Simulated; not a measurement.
# Pd2H8Bi4, r2SCAN: a self-consistent calculation at fixed positions

Program: an electronic-structure code (development build), plane waves with its own PAW datasets. The cell is a known structure type with other elements put in, at an estimated volume. It was generated, and needn't be a real material.

## Input

Lengths are in Å, energies in eV and positions fractional. Keys for the starting density, mixing and convergence are left out.

```yaml
crystal:
  lattice:
    - [5.436236, 0.0, 0.0]
    - [0.0, 5.436236, 0.0]
    - [0.0, 0.0, 7.925318]
  atoms:
    - { symbol: Pd, position: [0.0, 0.0, 0.0] }
    - { symbol: Pd, position: [0.5, 0.5, 0.5] }
    - { symbol: H, position: [0.2023, 0.2023, 0.0] }
    - { symbol: H, position: [0.2977, 0.7023, 0.5] }
    - { symbol: H, position: [0.7977, 0.7977, 0.0] }
    - { symbol: H, position: [0.7023, 0.2977, 0.5] }
    - { symbol: H, position: [0.0, 0.0, 0.1971] }
    - { symbol: H, position: [0.5, 0.5, 0.6971] }
    - { symbol: H, position: [0.5, 0.5, 0.3029] }
    - { symbol: H, position: [0.0, 0.0, 0.8029] }
    - { symbol: Bi, position: [0.0, 0.5, 0.25] }
    - { symbol: Bi, position: [0.0, 0.5, 0.75] }
    - { symbol: Bi, position: [0.5, 0.0, 0.25] }
    - { symbol: Bi, position: [0.5, 0.0, 0.75] }
kpoints:
  mp_grid: { grid: [4, 4, 3], shift: [0.5, 0.5, 0.5] }
magnetization:
  spin_polarized: false
scf:
  occupations: { method: fermi_dirac, width: 0.0627 }
  lower_state_search: "off"
hamiltonian:
  pseudopotentials: { kind: paw }
  xc: r2scan
basis:
  ecutwfc: 500
```

## Result

- Free energy: -63734.8674 eV per cell, -4552.4905 eV per atom (its zero depends on the PAW datasets)
- Energy extrapolated to zero smearing: -63734.8086 eV per cell
- Valence electrons: 104
- k-points at the start of the run: 6
- Spin: not polarised

Electrons near each atom are the smooth valence density's integral over a sphere (radii in Å: Pd 1.40, H 0.66, Bi 1.40). The spheres may overlap, only waves up to 11 Å⁻¹ are summed, and the values aren't ionic charges.

| Atom | Electrons |
|---|---|
| Pd 1 | 17.91 |
| Pd 2 | 17.91 |
| H 3 | 0.70 |
| H 4 | 0.70 |
| H 5 | 0.70 |
| H 6 | 0.70 |
| H 7 | 0.68 |
| H 8 | 0.68 |
| H 9 | 0.68 |
| H 10 | 0.68 |
| Bi 11 | 12.58 |
| Bi 12 | 12.58 |
| Bi 13 | 12.58 |
| Bi 14 | 12.58 |

Long-wave Fourier components of the smooth valence density, as its integral over the cell times exp(-iG·r), in electrons:

| h k l | d, Å | Re | Im |
|---|---|---|---|
| 0 1 1 | 4.483 | 31.4 | 0.00 |
| 0 1 -1 | 4.483 | 31.4 | 0.00 |
| 1 0 1 | 4.483 | 31.4 | 0.00 |
| 1 0 -1 | 4.483 | 31.4 | 0.00 |
| 0 0 2 | 3.963 | -11.4 | 0.00 |
| 1 1 0 | 3.844 | -8.39 | 0.00 |
| 1 -1 0 | 3.844 | -8.39 | 0.00 |
| 1 1 1 | 3.459 | -2.63 | 0.00 |
| 1 1 -1 | 3.459 | -2.63 | 0.00 |
| 1 -1 1 | 3.459 | 2.63 | 0.00 |
| 1 -1 -1 | 3.459 | 2.63 | 0.00 |
| 1 1 2 | 2.759 | 48.3 | 0.00 |
| 1 1 -2 | 2.759 | 48.3 | 0.00 |
| 1 -1 2 | 2.759 | 48.3 | 0.00 |

This state isn't known to be the ground state.
